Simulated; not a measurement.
# MgCl2O2H4, PBE: a self-consistent calculation at fixed positions

Program: an electronic-structure code (development build), plane waves with its own PAW datasets. The cell is strained, with displaced atoms. It was generated, and needn't be a real material.

## Input

Lengths are in Å, energies in eV and positions fractional. Keys for the starting density, mixing and convergence are left out.

```yaml
crystal:
  lattice:
    - [3.671462, 4.259993, 0.010507]
    - [3.697396, -4.282462, -0.031149]
    - [0.550343, -0.019186, -3.570727]
  atoms:
    - { symbol: Mg, position: [0.996603, 0.007876, 0.996326] }
    - { symbol: Cl, position: [0.238526, 0.243425, 0.422448] }
    - { symbol: Cl, position: [0.77074, 0.759075, 0.544801] }
    - { symbol: O, position: [0.234528, 0.758357, 0.996269] }
    - { symbol: O, position: [0.765597, 0.232271, 0.017444] }
    - { symbol: H, position: [0.409502, 0.791713, 0.985568] }
    - { symbol: H, position: [0.185539, 0.583017, 0.028907] }
    - { symbol: H, position: [0.592777, 0.199973, 0.027127] }
    - { symbol: H, position: [0.827843, 0.403575, 0.983388] }
kpoints:
  mp_grid: { grid: [3, 3, 5], shift: [0.5, 0.5, 0.0] }
magnetization:
  spin_polarized: false
scf:
  occupations: { method: cold, width: 0.0445 }
  lower_state_search: "off"
hamiltonian:
  pseudopotentials: { kind: paw }
  xc: pbe
basis:
  ecutwfc: 420
```

## Result

- Free energy: -5287.6937 eV per cell, -587.5215 eV per atom (its zero depends on the PAW datasets)
- Energy extrapolated to zero smearing: -5287.6937 eV per cell
- Valence electrons: 40
- k-points at the start of the run: 23
- Spin: not polarised

Electrons near each atom are the smooth valence density's integral over a sphere (radii in Å: Mg 1.40, Cl 1.28, O 0.95, H 0.66). The spheres may overlap, only waves up to 11 Å⁻¹ are summed, and the values aren't ionic charges.

| Atom | Electrons |
|---|---|
| Mg 1 | 9.36 |
| Cl 2 | 6.27 |
| Cl 3 | 6.27 |
| O 4 | 6.01 |
| O 5 | 6.05 |
| H 6 | 1.03 |
| H 7 | 1.01 |
| H 8 | 1.05 |
| H 9 | 1.02 |

Long-wave Fourier components of the smooth valence density, as its integral over the cell times exp(-iG·r), in electrons:

| h k l | d, Å | Re | Im |
|---|---|---|---|
| 0 1 0 | 5.553 | 9.28 | -0.41 |
| 1 0 0 | 5.528 | 10.3 | 0.13 |
| 1 -1 0 | 4.271 | 5.63 | 0.80 |
| 1 1 0 | 3.640 | 9.49 | 0.42 |
| 0 0 1 | 3.569 | 11.3 | -1.19 |
| 0 1 1 | 3.189 | 3.51 | -0.53 |
| 1 0 1 | 3.163 | 4.69 | -0.01 |
| 1 0 -1 | 2.857 | 8.71 | -0.25 |
| 0 1 -1 | 2.845 | 9.86 | -0.69 |
| 0 2 0 | 2.776 | -8.43 | -1.10 |
| 1 1 1 | 2.772 | 21.4 | 0.18 |
| 2 0 0 | 2.764 | -8.05 | 0.71 |
| 1 -1 -1 | 2.752 | -8.78 | 1.00 |
| 1 -1 1 | 2.726 | -8.25 | 0.92 |

This state isn't known to be the ground state.
